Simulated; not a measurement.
# Ge2UCo2, PBE: a self-consistent calculation at fixed positions

Program: an electronic-structure code (development build), plane waves with its own PAW datasets. The cell matches entry 1540087 of the Crystallography Open Database, at 1.030 times its volume per atom.

## Input

Lengths are in Å, energies in eV and positions fractional. Keys for the starting density, mixing and convergence are left out.

```yaml
crystal:
  lattice:
    - [-2.02402017, 2.02402017, 4.97016131]
    - [2.02402017, -2.02402017, 4.97016131]
    - [2.02402017, 2.02402017, -4.97016131]
  atoms:
    - { symbol: Ge, position: [0.376, 0.376, 0.0] }
    - { symbol: Ge, position: [0.624, 0.624, 0.0] }
    - { symbol: U, position: [0.0, 0.0, 0.0], spin: 0.0 }
    - { symbol: Co, position: [0.75, 0.25, 0.5], spin: 0.47 }
    - { symbol: Co, position: [0.25, 0.75, 0.5], spin: 0.47 }
kpoints:
  mp_grid: { grid: [5, 5, 6], shift: [0.0, 0.0, 0.0] }
magnetization:
  spin_polarized: true
scf:
  occupations: { method: fermi_dirac }
hamiltonian:
  pseudopotentials: { kind: paw }
  xc: pbe
basis:
  ecutwfc: 420
```

## Result

- Free energy: -32934.4708 eV per cell, -6586.8942 eV per atom (its zero depends on the PAW datasets)
- Valence electrons: 76
- Spin: collinear
- Total spin moment of the cell: about -0.4 μB

Electrons near each atom are the smooth valence density's integral over a sphere (radii in Å: Ge 1.40, U 1.40, Co 1.39). The spheres may overlap, only waves up to 11 Å⁻¹ are summed, and the values aren't ionic charges. The spin moments are the program's own, from other spheres that don't overlap.

| Atom | Electrons | Spin moment, μB |
|---|---|---|
| Ge 1 | 13.37 | 0.01 |
| Ge 2 | 13.37 | 0.01 |
| U 3 | 10.81 | -1.90 |
| Co 4 | 16.77 | 0.86 |
| Co 5 | 16.77 | 0.86 |

Long-wave Fourier components of the smooth valence density, as the integral over the cell of the density times exp(-iG·r), in electrons:

| h k l | d, Å | Re | Im |
|---|---|---|---|
| 1 1 -1 | 4.970 | -20.3 | 0.00 |
| 0 1 0 | 3.749 | -7.99 | 0.00 |
| 0 1 -1 | 3.749 | -7.99 | 0.00 |
| 1 0 0 | 3.749 | -7.99 | 0.00 |
| 1 0 -1 | 3.749 | -7.99 | 0.00 |
| 0 0 1 | 2.862 | -0.86 | 0.00 |
| 1 -1 0 | 2.862 | -0.86 | 0.00 |
| 1 2 -2 | 2.564 | 16.2 | 0.00 |
| 1 2 -1 | 2.564 | 16.2 | 0.00 |
| 2 1 -2 | 2.564 | 16.2 | 0.00 |
| 2 1 -1 | 2.564 | 16.2 | 0.00 |
| 2 2 -2 | 2.485 | 8.97 | 0.00 |
| 0 2 -1 | 2.480 | 26.4 | 0.00 |
| 1 1 0 | 2.480 | 26.4 | 0.00 |

This state isn't known to be the ground state. An open f shell has many self-consistent states, and a run often ends in a higher one.
